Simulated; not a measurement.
# MnScF6, PBE +U: a self-consistent calculation at fixed positions

Program: an electronic-structure code (development build), plane waves with its own PAW datasets. The cell is a known structure type with other elements put in, then strained and with its atoms displaced. It was generated, and needn't be a real material.

## Input

Lengths are in Å, energies in eV and positions fractional. Keys for the starting density, mixing and convergence are left out.

```yaml
crystal:
  lattice:
    - [5.520518, 0.088253, 0.125168]
    - [-2.68383, 4.762339, -0.03306]
    - [0.060609, -3.173921, 4.82163]
  atoms:
    - { symbol: Mn, position: [0.497281, 0.002258, 0.502286] }
    - { symbol: Sc, position: [0.983715, 0.990643, 0.000935] }
    - { symbol: F, position: [0.34601, 0.485988, 0.246686] }
    - { symbol: F, position: [0.767167, 0.104737, 0.245128] }
    - { symbol: F, position: [0.131133, 0.889291, 0.233721] }
    - { symbol: F, position: [0.652492, 0.515777, 0.755771] }
    - { symbol: F, position: [0.237066, 0.891464, 0.751466] }
    - { symbol: F, position: [0.854393, 0.098238, 0.760372] }
kpoints:
  mp_grid: { grid: [4, 5, 4], shift: [0.5, 0.0, 0.5] }
magnetization:
  spin_polarized: true
scf:
  occupations: { method: fermi_dirac, width: 0.138 }
hamiltonian:
  pseudopotentials: { kind: paw }
  xc: pbe
  hubbard:
    projectors: all-electron-ortho-atomic
    sites: [{ species: Mn, l: d, u_eff: 4.1 }]
basis:
  ecutwfc: 420
```

## Result

- Free energy: -10890.7360 eV per cell, -1361.3420 eV per atom (its zero depends on the PAW datasets)
- Energy extrapolated to zero smearing: -10890.6634 eV per cell
- Valence electrons: 68
- k-points at the start of the run: 40
- Spin: collinear
- Total spin moment of the cell: about 4.0 μB

Electrons near each atom are the smooth valence density's integral over a sphere (radii in Å: Mn 1.40, Sc 1.40, F 0.96). The spheres may overlap, only waves up to 11 Å⁻¹ are summed, and the values aren't ionic charges. The spin moments are the program's own, from other spheres that don't overlap.

| Atom | Electrons | Spin moment, μB |
|---|---|---|
| Mn 1 | 13.70 | 3.87 |
| Sc 2 | 10.21 | 0.01 |
| F 3 | 6.64 | -0.11 |
| F 4 | 6.72 | -0.03 |
| F 5 | 6.69 | -0.03 |
| F 6 | 6.68 | -0.07 |
| F 7 | 6.68 | -0.07 |
| F 8 | 6.69 | -0.02 |

Eigenvalues of the Hubbard occupation matrices (spin up; spin down):

- Mn 1 3d: 0.64 0.96 1.00 1.00 1.00; 0.03 0.03 0.03 0.09 0.11

Long-wave Fourier components of the smooth valence density, as its integral over the cell times exp(-iG·r), in electrons:

| h k l | d, Å | Re | Im |
|---|---|---|---|
| 0 0 1 | 4.837 | -2.33 | 0.16 |
| 1 0 0 | 4.663 | -1.87 | 0.94 |
| 0 1 -1 | 4.546 | -2.02 | 0.37 |
| 1 -1 0 | 4.444 | -2.17 | 0.24 |
| 0 1 0 | 4.027 | 26.2 | 0.86 |
| 1 -1 1 | 4.018 | 26.5 | 0.04 |
| 1 0 -1 | 3.949 | 26.5 | 1.87 |
| 1 0 1 | 2.971 | 10.2 | 0.13 |
| 0 1 -2 | 2.880 | 8.90 | 0.75 |
| 1 -1 -1 | 2.831 | 9.41 | 0.79 |
| 1 1 -1 | 2.808 | 2.18 | 1.41 |
| 2 -1 0 | 2.757 | 1.16 | 1.33 |
| 1 -2 1 | 2.732 | 2.04 | 0.15 |
| 1 -1 2 | 2.510 | -6.01 | 0.08 |

This state isn't known to be the ground state.
